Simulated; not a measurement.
# PrSb, PBE: a self-consistent calculation at fixed positions

Program: an electronic-structure code (development build), plane waves with its own PAW datasets. The cell is a known structure type with other elements put in, then strained and with its atoms displaced. It was generated, and needn't be a real material.

## Input

Lengths are in Å, energies in eV and positions fractional. Keys for the starting density, mixing and convergence are left out.

```yaml
crystal:
  lattice:
    - [-0.006925, 3.131972, 3.15519]
    - [3.165981, 0.003448, 3.144817]
    - [3.155325, 3.110943, 0.014104]
  atoms:
    - { symbol: Pr, position: [0.029076, 0.962983, 0.048417] }
    - { symbol: Sb, position: [0.521504, 0.454767, 0.555845] }
kpoints:
  mp_grid: { grid: [5, 5, 5], shift: [0.5, 0.5, 0.0] }
magnetization:
  spin_polarized: false
scf:
  occupations: { method: fermi_dirac }
  lower_state_search: "off"
hamiltonian:
  pseudopotentials: { kind: paw }
  xc: pbe
basis:
  ecutwfc: 420
```

## Result

- Free energy: -13420.7320 eV per cell, -6710.3660 eV per atom (its zero depends on the PAW datasets)
- Energy extrapolated to zero smearing: -13420.4925 eV per cell
- Valence electrons: 28
- k-points at the start of the run: 63
- Spin: not polarised

Electrons near each atom are the smooth valence density's integral over a sphere (radii in Å: Pr 1.40, Sb 1.40). The spheres may overlap, only waves up to 11 Å⁻¹ are summed, and the values aren't ionic charges.

| Atom | Electrons |
|---|---|
| Pr 1 | 10.41 |
| Sb 2 | 13.30 |

Long-wave Fourier components of the smooth valence density, as its integral over the cell times exp(-iG·r), in electrons:

| h k l | d, Å | Re | Im |
|---|---|---|---|
| 1 0 0 | 3.643 | -3.29 | 0.10 |
| 1 1 1 | 3.632 | -3.29 | 0.29 |
| 0 1 0 | 3.627 | -3.04 | -1.27 |
| 0 0 1 | 3.611 | -2.96 | 1.44 |
| 0 1 1 | 3.164 | 15.2 | -1.05 |
| 1 1 0 | 3.143 | 15.0 | 1.67 |
| 1 0 1 | 3.120 | 13.3 | -7.02 |
| 1 2 1 | 2.231 | 9.86 | 0.47 |
| 1 0 -1 | 2.228 | 9.69 | 1.81 |
| 1 -1 0 | 2.228 | 9.00 | -4.00 |
| 2 1 1 | 2.223 | 9.14 | -3.54 |
| 1 1 2 | 2.215 | 8.30 | -5.14 |
| 0 1 -1 | 2.205 | 7.98 | 5.49 |
| 1 -1 -1 | 1.908 | -3.34 | 0.13 |

This state isn't known to be the ground state.
